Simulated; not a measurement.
# Cl8Cu2Rb4, a composed functional: a self-consistent calculation at fixed positions

Program: an electronic-structure code (development build), plane waves with its own PAW datasets. The cell is a slab in vacuum. It was generated, and needn't be a real material.

## Input

Lengths are in Å, energies in eV and positions fractional. Keys for the starting density, mixing and convergence are left out.

```yaml
crystal:
  lattice:
    - [8.586831, 0.0, 0.0]
    - [0.152034, -7.328793, 0.0]
    - [0.0, 0.0, 22.66894047]
  atoms:
    - { symbol: Cl, position: [0.218669, 0.009423, 0.41889385] }
    - { symbol: Cl, position: [0.547417, 0.524589, 0.47504561] }
    - { symbol: Cl, position: [0.379319, 0.058202, 0.62503762] }
    - { symbol: Cl, position: [0.043168, 0.540203, 0.56379333] }
    - { symbol: Cl, position: [0.707741, 0.808574, 0.59842535] }
    - { symbol: Cl, position: [0.704662, 0.307693, 0.58861608] }
    - { symbol: Cl, position: [0.885339, 0.243168, 0.44473303] }
    - { symbol: Cl, position: [0.875226, 0.752645, 0.45261794] }
    - { symbol: Cu, position: [0.976445, 0.009358, 0.37496239] }
    - { symbol: Cu, position: [0.794869, 0.533727, 0.52112163] }
    - { symbol: Rb, position: [0.564041, 0.021389, 0.48099181] }
    - { symbol: Rb, position: [0.207765, 0.514702, 0.41683945] }
    - { symbol: Rb, position: [0.030843, 0.030233, 0.56378296] }
    - { symbol: Rb, position: [0.388344, 0.547656, 0.62446159] }
kpoints:
  mp_grid: { grid: [2, 3, 1], shift: [0.0, 0.0, 0.0] }
magnetization:
  spin_polarized: false
scf:
  occupations: { method: fermi_dirac }
  lower_state_search: "off"
hamiltonian:
  pseudopotentials: { kind: paw }
  xc: { exchange: r2scan, correlation: pbesol }
efield:
  axis: 3
  dipole_correction: true
basis:
  ecutwfc: 500
```

## Result

- Free energy: -35121.2495 eV per cell, -2508.6607 eV per atom (its zero depends on the PAW datasets)
- Energy extrapolated to zero smearing: -35121.1101 eV per cell
- Valence electrons: 130
- k-points at the start of the run: 4
- Spin: not polarised

Electrons near each atom are the smooth valence density's integral over a sphere (radii in Å: Cl 1.28, Cu 1.40, Rb 1.40). The spheres may overlap, only waves up to 11 Å⁻¹ are summed, and the values aren't ionic charges.

| Atom | Electrons |
|---|---|
| Cl 1 | 6.24 |
| Cl 2 | 6.23 |
| Cl 3 | 6.14 |
| Cl 4 | 6.22 |
| Cl 5 | 6.14 |
| Cl 6 | 6.17 |
| Cl 7 | 6.23 |
| Cl 8 | 6.23 |
| Cu 9 | 18.08 |
| Cu 10 | 18.24 |
| Rb 11 | 7.46 |
| Rb 12 | 7.46 |
| Rb 13 | 7.46 |
| Rb 14 | 7.45 |

Long-wave Fourier components of the smooth valence density, as its integral over the cell times exp(-iG·r), in electrons:

| h k l | d, Å | Re | Im |
|---|---|---|---|
| 0 0 1 | 22.669 | -112 | -0.04 |
| 0 0 2 | 11.335 | 66.8 | 0.33 |
| 1 0 0 | 8.585 | 22.0 | 20.0 |
| 1 0 1 | 8.028 | -21.3 | -39.9 |
| 1 0 -1 | 8.028 | -15.7 | -2.29 |
| 0 0 3 | 7.556 | -17.0 | -0.39 |
| 0 1 0 | 7.329 | 1.09 | 3.03 |
| 0 1 1 | 6.973 | 2.07 | -17.5 |
| 0 1 -1 | 6.973 | 5.37 | 11.2 |
| 1 0 2 | 6.843 | 16.0 | 48.3 |
| 1 0 -2 | 6.843 | 2.63 | -1.45 |
| 0 1 2 | 6.154 | -12.5 | 24.7 |
| 0 1 -2 | 6.154 | -17.5 | -17.6 |
| 1 0 3 | 5.672 | -9.07 | -38.6 |

This state isn't known to be the ground state.
